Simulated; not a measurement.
# O6Tl6F2C2, r2SCAN: a self-consistent calculation at fixed positions

Program: an electronic-structure code (development build), plane waves with its own PAW datasets. The cell is strained, with displaced atoms. It was generated, and needn't be a real material.

## Input

Lengths are in Å, energies in eV and positions fractional. Keys for the starting density, mixing and convergence are left out.

```yaml
crystal:
  lattice:
    - [3.953213, 6.811952, -0.02046]
    - [-3.541045, 6.630845, 0.104051]
    - [-0.10062, 0.040351, 6.176114]
  atoms:
    - { symbol: O, position: [0.666357, 0.513314, 0.256199] }
    - { symbol: O, position: [0.315821, 0.495563, 0.744937] }
    - { symbol: O, position: [0.81767, 0.182797, 0.243018] }
    - { symbol: O, position: [0.185172, 0.83824, 0.754917] }
    - { symbol: O, position: [0.025491, 0.311778, 0.247789] }
    - { symbol: O, position: [0.982582, 0.677119, 0.756839] }
    - { symbol: Tl, position: [0.270438, 0.907867, 0.234565] }
    - { symbol: Tl, position: [0.75195, 0.09242, 0.749428] }
    - { symbol: Tl, position: [0.841638, 0.74489, 0.262184] }
    - { symbol: Tl, position: [0.147449, 0.263494, 0.755602] }
    - { symbol: F, position: [0.513933, 0.976166, 0.014006] }
    - { symbol: F, position: [0.494246, 0.003965, 0.501197] }
    - { symbol: C, position: [0.84098, 0.315722, 0.238093] }
    - { symbol: C, position: [0.175203, 0.658908, 0.758346] }
    - { symbol: Tl, position: [0.421831, 0.343852, 0.238624] }
    - { symbol: Tl, position: [0.602136, 0.65101, 0.76432] }
kpoints:
  mp_grid: { grid: [3, 3, 3], shift: [0.0, 0.0, 0.5] }
magnetization:
  spin_polarized: false
scf:
  occupations: { method: cold, width: 0.0236 }
  lower_state_search: "off"
hamiltonian:
  pseudopotentials: { kind: paw }
  xc: r2scan
basis:
  ecutwfc: 500
```

## Result

- Free energy: -74283.6797 eV per cell, -4642.7300 eV per atom (its zero depends on the PAW datasets)
- Energy extrapolated to zero smearing: -74283.6797 eV per cell
- Valence electrons: 136
- k-points at the start of the run: 14
- Spin: not polarised

Electrons near each atom are the smooth valence density's integral over a sphere (radii in Å: O 0.95, Tl 1.40, F 0.96, C 1.06). The spheres may overlap, only waves up to 11 Å⁻¹ are summed, and the values aren't ionic charges.

| Atom | Electrons |
|---|---|
| O 1 | 5.78 |
| O 2 | 6.17 |
| O 3 | 6.25 |
| O 4 | 5.77 |
| O 5 | 5.73 |
| O 6 | 5.73 |
| Tl 7 | 11.13 |
| Tl 8 | 11.11 |
| Tl 9 | 11.12 |
| Tl 10 | 11.12 |
| F 11 | 6.66 |
| F 12 | 6.65 |
| C 13 | 5.98 |
| C 14 | 5.76 |
| Tl 15 | 11.11 |
| Tl 16 | 11.11 |

Long-wave Fourier components of the smooth valence density, as its integral over the cell times exp(-iG·r), in electrons:

| h k l | d, Å | Re | Im |
|---|---|---|---|
| 1 1 0 | 6.714 | -7.07 | -2.30 |
| 1 0 0 | 6.695 | -6.53 | 1.46 |
| 0 1 0 | 6.388 | 4.12 | 0.35 |
| 0 0 1 | 6.173 | 3.03 | -0.51 |
| 1 0 -1 | 4.591 | -10.1 | -4.19 |
| 1 1 1 | 4.576 | -9.44 | -1.71 |
| 0 1 1 | 4.519 | -9.62 | -0.60 |
| 1 1 -1 | 4.513 | 11.6 | -1.93 |
| 1 0 1 | 4.487 | 8.64 | 2.64 |
| 0 1 -1 | 4.363 | 9.63 | 1.95 |
| 2 1 0 | 3.938 | -2.01 | 0.72 |
| 1 2 0 | 3.751 | -0.33 | -4.08 |
| 1 -1 0 | 3.741 | -2.17 | 1.80 |
| 2 2 0 | 3.357 | -7.50 | 1.75 |

This state isn't known to be the ground state.
